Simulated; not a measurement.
# Co4Ge4Lu4, PBE: a self-consistent calculation at fixed positions

Program: an electronic-structure code (development build), plane waves with its own PAW datasets. The cell is a known structure type with other elements put in, then strained and with its atoms displaced. It was generated, and needn't be a real material.

## Input

Lengths are in Å, energies in eV and positions fractional. Keys for the starting density, mixing and convergence are left out.

```yaml
crystal:
  lattice:
    - [6.675488, -0.001975, 0.025535]
    - [-0.001224, 4.114843, 0.02425]
    - [0.027148, 0.041594, 7.066094]
  atoms:
    - { symbol: Co, position: [0.15829, 0.234971, 0.554641] }
    - { symbol: Co, position: [0.352137, 0.750207, 0.068501] }
    - { symbol: Co, position: [0.649183, 0.249484, 0.949233] }
    - { symbol: Co, position: [0.846725, 0.731315, 0.447234] }
    - { symbol: Ge, position: [0.80324, 0.256443, 0.615896] }
    - { symbol: Ge, position: [0.705448, 0.719573, 0.126427] }
    - { symbol: Ge, position: [0.301265, 0.230853, 0.899396] }
    - { symbol: Ge, position: [0.215802, 0.742397, 0.393282] }
    - { symbol: Lu, position: [0.487738, 0.254033, 0.298218] }
    - { symbol: Lu, position: [0.003145, 0.745746, 0.812251] }
    - { symbol: Lu, position: [0.977475, 0.23489, 0.181756] }
    - { symbol: Lu, position: [0.49431, 0.726195, 0.702732] }
kpoints:
  mp_grid: { grid: [3, 5, 3], shift: [0.0, 0.5, 0.5] }
magnetization:
  spin_polarized: false
scf:
  occupations: { method: gaussian, width: 0.0829 }
  lower_state_search: "off"
hamiltonian:
  pseudopotentials: { kind: paw }
  xc: pbe
basis:
  ecutwfc: 420
```

## Result

- Free energy: -96621.4698 eV per cell, -8051.7892 eV per atom (its zero depends on the PAW datasets)
- Energy extrapolated to zero smearing: -96621.4580 eV per cell
- Valence electrons: 224
- k-points at the start of the run: 23
- Spin: not polarised

Electrons near each atom are the smooth valence density's integral over a sphere (radii in Å: Co 1.39, Ge 1.40, Lu 1.40). The spheres may overlap, only waves up to 11 Å⁻¹ are summed, and the values aren't ionic charges.

| Atom | Electrons |
|---|---|
| Co 1 | 16.91 |
| Co 2 | 17.02 |
| Co 3 | 17.02 |
| Co 4 | 16.94 |
| Ge 5 | 13.35 |
| Ge 6 | 13.46 |
| Ge 7 | 13.40 |
| Ge 8 | 13.36 |
| Lu 9 | 23.12 |
| Lu 10 | 23.00 |
| Lu 11 | 23.02 |
| Lu 12 | 23.02 |

Long-wave Fourier components of the smooth valence density, as its integral over the cell times exp(-iG·r), in electrons:

| h k l | d, Å | Re | Im |
|---|---|---|---|
| 0 0 1 | 7.066 | 3.99 | -2.13 |
| 1 0 0 | 6.675 | -2.01 | -0.26 |
| 1 0 1 | 4.871 | -11.7 | 4.71 |
| 1 0 -1 | 4.834 | -15.3 | -0.32 |
| 0 1 0 | 4.115 | -4.20 | -0.32 |
| 0 1 1 | 3.574 | -21.7 | -3.77 |
| 0 1 -1 | 3.538 | 26.0 | -1.50 |
| 0 0 2 | 3.533 | -8.91 | -3.97 |
| 1 -1 0 | 3.504 | 2.19 | -4.95 |
| 1 1 0 | 3.502 | 6.17 | -5.12 |
| 2 0 0 | 3.338 | 19.7 | 11.7 |
| 1 1 1 | 3.155 | 12.4 | 0.73 |
| 1 -1 -1 | 3.147 | -12.0 | -0.66 |
| 1 0 2 | 3.132 | 17.7 | -3.29 |

This state isn't known to be the ground state.
